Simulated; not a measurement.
# Ag, r2SCAN: a self-consistent calculation at fixed positions

Program: an electronic-structure code (development build), plane waves with its own PAW datasets. The system is an isolated atom, molecule or cluster in a periodic box.

## Input

Lengths are in Å, energies in eV and positions fractional. Keys for the starting density, mixing and convergence are left out.

```yaml
crystal:
  lattice:
    - [11.453005, 0.0, 0.0]
    - [0.0, 9.489918, 0.0]
    - [0.0, 0.0, 11.608511]
  atoms:
    - { symbol: Ag, position: [0.928131, 0.519744, 0.020147] }
kpoints:
  mp_grid: { grid: [1, 1, 1], shift: [0.0, 0.0, 0.0] }
magnetization:
  spin_polarized: false
scf:
  occupations: { method: fermi_dirac, width: 0.0293 }
  lower_state_search: "off"
hamiltonian:
  pseudopotentials: { kind: paw }
  xc: r2scan
basis:
  ecutwfc: 500
```

## Result

- Free energy: -7600.7519 eV per cell, -7600.7519 eV per atom (its zero depends on the PAW datasets)
- Energy extrapolated to zero smearing: -7600.7316 eV per cell
- Valence electrons: 19
- k-points at the start of the run: 1
- Spin: not polarised

Electrons near each atom are the smooth valence density's integral over a sphere (radii in Å: Ag 1.40). The spheres may overlap, only waves up to 11 Å⁻¹ are summed, and the values aren't ionic charges.

| Atom | Electrons |
|---|---|
| Ag 1 | 17.81 |

Long-wave Fourier components of the smooth valence density, as its integral over the cell times exp(-iG·r), in electrons:

| h k l | d, Å | Re | Im |
|---|---|---|---|
| 0 0 1 | 11.608 | 18.3 | -2.32 |
| 1 0 0 | 11.453 | 16.5 | 8.02 |
| 0 1 0 | 9.490 | -18.0 | 2.24 |
| 1 0 1 | 8.153 | 16.9 | 5.69 |
| 1 0 -1 | 8.153 | 14.9 | 9.75 |
| 0 1 1 | 7.347 | -17.0 | 4.36 |
| 0 1 -1 | 7.347 | -17.6 | -0.04 |
| 1 1 0 | 7.307 | -16.6 | -5.65 |
| 1 -1 0 | 7.307 | -14.7 | -9.56 |
| 1 1 1 | 6.184 | -16.7 | -3.40 |
| 1 1 -1 | 6.184 | -15.3 | -7.49 |
| 1 -1 1 | 6.184 | -15.4 | -7.41 |
| 1 -1 -1 | 6.184 | -13.0 | -11.0 |
| 0 0 2 | 5.804 | 16.3 | -4.21 |

This state isn't known to be the ground state.
